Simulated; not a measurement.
# Ag6Sn2, PBE: a self-consistent calculation at fixed positions

Program: an electronic-structure code (development build), plane waves with its own PAW datasets. The cell matches entry 9011118 of the Crystallography Open Database, at 0.973 times its volume per atom.

## Input

Lengths are in Å, energies in eV and positions fractional. Keys for the starting density, mixing and convergence are left out.

```yaml
crystal:
  lattice:
    - [5.914392, 0.0, 0.0]
    - [0.0, 4.737261, 0.0]
    - [0.0, 0.0, 5.137731]
  atoms:
    - { symbol: Ag, position: [0.0, 0.25, 0.6631] }
    - { symbol: Ag, position: [0.5, 0.25, 0.6631] }
    - { symbol: Ag, position: [0.5, 0.75, 0.3369] }
    - { symbol: Ag, position: [0.0, 0.75, 0.3369] }
    - { symbol: Ag, position: [0.25, 0.75, 0.8277] }
    - { symbol: Ag, position: [0.75, 0.25, 0.1723] }
    - { symbol: Sn, position: [0.25, 0.25, 0.1687] }
    - { symbol: Sn, position: [0.75, 0.75, 0.8313] }
kpoints:
  mp_grid: { grid: [3, 4, 4], shift: [0.0, 0.5, 0.5] }
magnetization:
  spin_polarized: false
scf:
  occupations: { method: cold, width: 0.0105 }
  lower_state_search: "off"
hamiltonian:
  pseudopotentials: { kind: paw }
  xc: pbe
basis:
  ecutwfc: 420
```

## Result

- Free energy: -57591.6270 eV per cell, -7198.9534 eV per atom (its zero depends on the PAW datasets)
- Energy extrapolated to zero smearing: -57591.6270 eV per cell
- Valence electrons: 142
- k-points at the start of the run: 8
- Spin: not polarised

Electrons near each atom are the smooth valence density's integral over a sphere (radii in Å: Ag 1.40, Sn 1.40). The spheres may overlap, only waves up to 11 Å⁻¹ are summed, and the values aren't ionic charges.

| Atom | Electrons |
|---|---|
| Ag 1 | 18.14 |
| Ag 2 | 18.14 |
| Ag 3 | 18.14 |
| Ag 4 | 18.14 |
| Ag 5 | 18.12 |
| Ag 6 | 18.12 |
| Sn 7 | 12.29 |
| Sn 8 | 12.29 |

Long-wave Fourier components of the smooth valence density, as its integral over the cell times exp(-iG·r), in electrons:

| h k l | d, Å | Re | Im |
|---|---|---|---|
| 0 0 1 | 5.138 | -7.57 | 0.00 |
| 1 0 1 | 3.879 | 8.81 | 0.00 |
| 1 0 -1 | 3.879 | -8.81 | 0.00 |
| 1 1 0 | 3.697 | 9.67 | 0.00 |
| 1 -1 0 | 3.697 | -9.67 | 0.00 |
| 0 1 1 | 3.483 | 7.01 | 0.00 |
| 0 1 -1 | 3.483 | -7.01 | 0.00 |
| 1 1 1 | 3.001 | 3.89 | 0.00 |
| 1 1 -1 | 3.001 | 3.89 | 0.00 |
| 1 -1 1 | 3.001 | -3.89 | 0.00 |
| 1 -1 -1 | 3.001 | -3.89 | 0.00 |
| 2 0 0 | 2.957 | 8.91 | 0.00 |
| 0 0 2 | 2.569 | -40.2 | 0.00 |
| 2 0 1 | 2.563 | -40.2 | 0.00 |

This state isn't known to be the ground state.
